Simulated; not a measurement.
# Si2Al2Nd, PBE: a self-consistent calculation at fixed positions

Program: an electronic-structure code (development build), plane waves with its own PAW datasets. The cell is a known structure type with other elements put in, then strained and with its atoms displaced. It was generated, and needn't be a real material.

## Input

Lengths are in Å, energies in eV and positions fractional. Keys for the starting density, mixing and convergence are left out.

```yaml
crystal:
  lattice:
    - [2.251412, 3.75334, 0.049798]
    - [-2.065893, 3.64623, 0.036327]
    - [0.021559, 0.079577, 6.76806]
  atoms:
    - { symbol: Si, position: [0.319144, 0.334562, 0.262086], spin: 0.0 }
    - { symbol: Si, position: [0.666784, 0.63444, 0.754123], spin: 0.0 }
    - { symbol: Al, position: [0.339679, 0.334673, 0.634779], spin: 0.0 }
    - { symbol: Al, position: [0.692687, 0.649865, 0.374588], spin: 0.0 }
    - { symbol: Nd, position: [0.024145, 0.987528, 0.995545], spin: 3.0 }
kpoints:
  mp_grid: { grid: [5, 5, 3], shift: [0.5, 0.0, 0.0] }
magnetization:
  spin_polarized: true
  magnetic_field: -307.74
scf:
  occupations: { method: fermi_dirac }
hamiltonian:
  pseudopotentials: { kind: paw }
  xc: pbe
basis:
  ecutwfc: 420
```

## Result

- Free energy: -9679.3727 eV per cell, -1935.8745 eV per atom (its zero depends on the PAW datasets)
- Energy extrapolated to zero smearing: -9679.2845 eV per cell
- Valence electrons: 28
- k-points at the start of the run: 38
- Spin: collinear
- Total spin moment of the cell: about -3.6 μB

Electrons near each atom are the smooth valence density's integral over a sphere (radii in Å: Si 1.40, Al 1.40, Nd 1.40). The spheres may overlap, only waves up to 11 Å⁻¹ are summed, and the values aren't ionic charges. The spin moments are the program's own, from other spheres that don't overlap.

| Atom | Electrons | Spin moment, μB |
|---|---|---|
| Si 1 | 3.42 | 0.01 |
| Si 2 | 3.45 | 0.01 |
| Al 3 | 2.09 | -0.01 |
| Al 4 | 2.06 | -0.01 |
| Nd 5 | 11.60 | -3.29 |

Long-wave Fourier components of the smooth valence density, as its integral over the cell times exp(-iG·r), in electrons:

| h k l | d, Å | Re | Im |
|---|---|---|---|
| 0 0 1 | 6.767 | 8.62 | 0.43 |
| 1 0 0 | 3.809 | 5.68 | -1.29 |
| 1 1 0 | 3.696 | 5.66 | -0.80 |
| 0 1 0 | 3.647 | 5.01 | 0.38 |
| 0 0 2 | 3.383 | 4.47 | 0.75 |
| 1 0 1 | 3.343 | 6.18 | -1.10 |
| 1 0 -1 | 3.296 | 9.29 | -1.02 |
| 1 1 1 | 3.276 | 9.43 | -0.05 |
| 0 1 1 | 3.220 | 6.25 | 0.69 |
| 1 1 -1 | 3.212 | 5.99 | -1.23 |
| 0 1 -1 | 3.201 | 8.93 | 0.67 |
| 1 0 2 | 2.551 | 5.59 | -0.48 |
| 1 1 2 | 2.525 | 5.81 | -0.10 |
| 1 0 -2 | 2.509 | 5.63 | -1.00 |

This state isn't known to be the ground state. An open f shell has many self-consistent states, and a run often ends in a higher one.
